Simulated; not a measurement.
# PbO3Cr, a composed functional: a self-consistent calculation at fixed positions

Program: an electronic-structure code (development build), plane waves with its own PAW datasets. The cell is a known structure type with other elements put in, at an estimated volume. It was generated, and needn't be a real material.

## Input

Lengths are in Å, energies in eV and positions fractional. Keys for the starting density, mixing and convergence are left out.

```yaml
crystal:
  lattice:
    - [2.871756, 2.875169, 0.0]
    - [2.871756, -2.875169, 0.0]
    - [0.0, 0.0, -4.031185]
  atoms:
    - { symbol: Pb, position: [0.0, 0.0, 0.0] }
    - { symbol: O, position: [0.482, 0.038, 0.5] }
    - { symbol: O, position: [0.962, 0.518, 0.5] }
    - { symbol: O, position: [0.48, 0.52, 0.0] }
    - { symbol: Cr, position: [0.469, 0.531, 0.5], spin: 3.0 }
kpoints:
  mp_grid: { grid: [3, 3, 3], shift: [0, 0, 0] }
magnetization:
  spin_polarized: true
scf:
  occupations: { method: fermi_dirac }
hamiltonian:
  pseudopotentials: { kind: paw }
  xc:
    exchange: pbe
    correlation: pbe
    exx: { coeff: 0.249, omega: 0.339 }
basis:
  ecutwfc: 420
```

## Result

The hybrid ran on the mesh above. Its free energy and density were then corrected to a 5×5×5 mesh, by adding the change that a PBE run showed between the two meshes.

- Free energy: -16987.1418 eV per cell, -3397.4284 eV per atom (its zero depends on the PAW datasets)
- Valence electrons: 46
- k-points at the start of the run: 8
- Spin: collinear
- Total spin moment of the cell: about 2.0 μB

Electrons near each atom are the smooth valence density's integral over a sphere (radii in Å: Pb 1.40, O 0.95, Cr 1.40). The spheres may overlap, only waves up to 11 Å⁻¹ are summed, and the values aren't ionic charges. The spin moments are the program's own, from other spheres that don't overlap.

| Atom | Electrons | Spin moment, μB |
|---|---|---|
| Pb 1 | 11.67 | -0.03 |
| O 2 | 5.62 | -0.10 |
| O 3 | 5.62 | -0.10 |
| O 4 | 5.62 | -0.16 |
| Cr 5 | 13.60 | 2.04 |

Long-wave Fourier components of the smooth valence density, as the integral over the cell of the density times exp(-iG·r), in electrons:

| h k l | d, Å | Re | Im |
|---|---|---|---|
| 0 1 0 | 4.064 | -6.28 | 2.07 |
| 1 0 0 | 4.064 | -6.28 | -2.07 |
| 0 0 1 | 4.031 | -6.47 | 0.00 |
| 1 -1 0 | 2.875 | 11.3 | 1.43 |
| 1 1 0 | 2.872 | 11.7 | 0.00 |
| 0 1 1 | 2.862 | 11.5 | -0.63 |
| 0 1 -1 | 2.862 | 11.5 | -0.63 |
| 1 0 1 | 2.862 | 11.5 | 0.63 |
| 1 0 -1 | 2.862 | 11.5 | 0.63 |
| 1 -1 1 | 2.341 | 8.89 | 0.54 |
| 1 -1 -1 | 2.341 | 8.89 | 0.54 |
| 1 1 1 | 2.339 | 8.84 | 0.00 |
| 1 1 -1 | 2.339 | 8.84 | 0.00 |
| 0 2 0 | 2.032 | 19.2 | -5.38 |

This state isn't known to be the ground state. The atoms' spin moments are those before the correction to the finer mesh. A hybrid can settle in a wrong state on a partly filled d or f shell, so these values are doubtful.
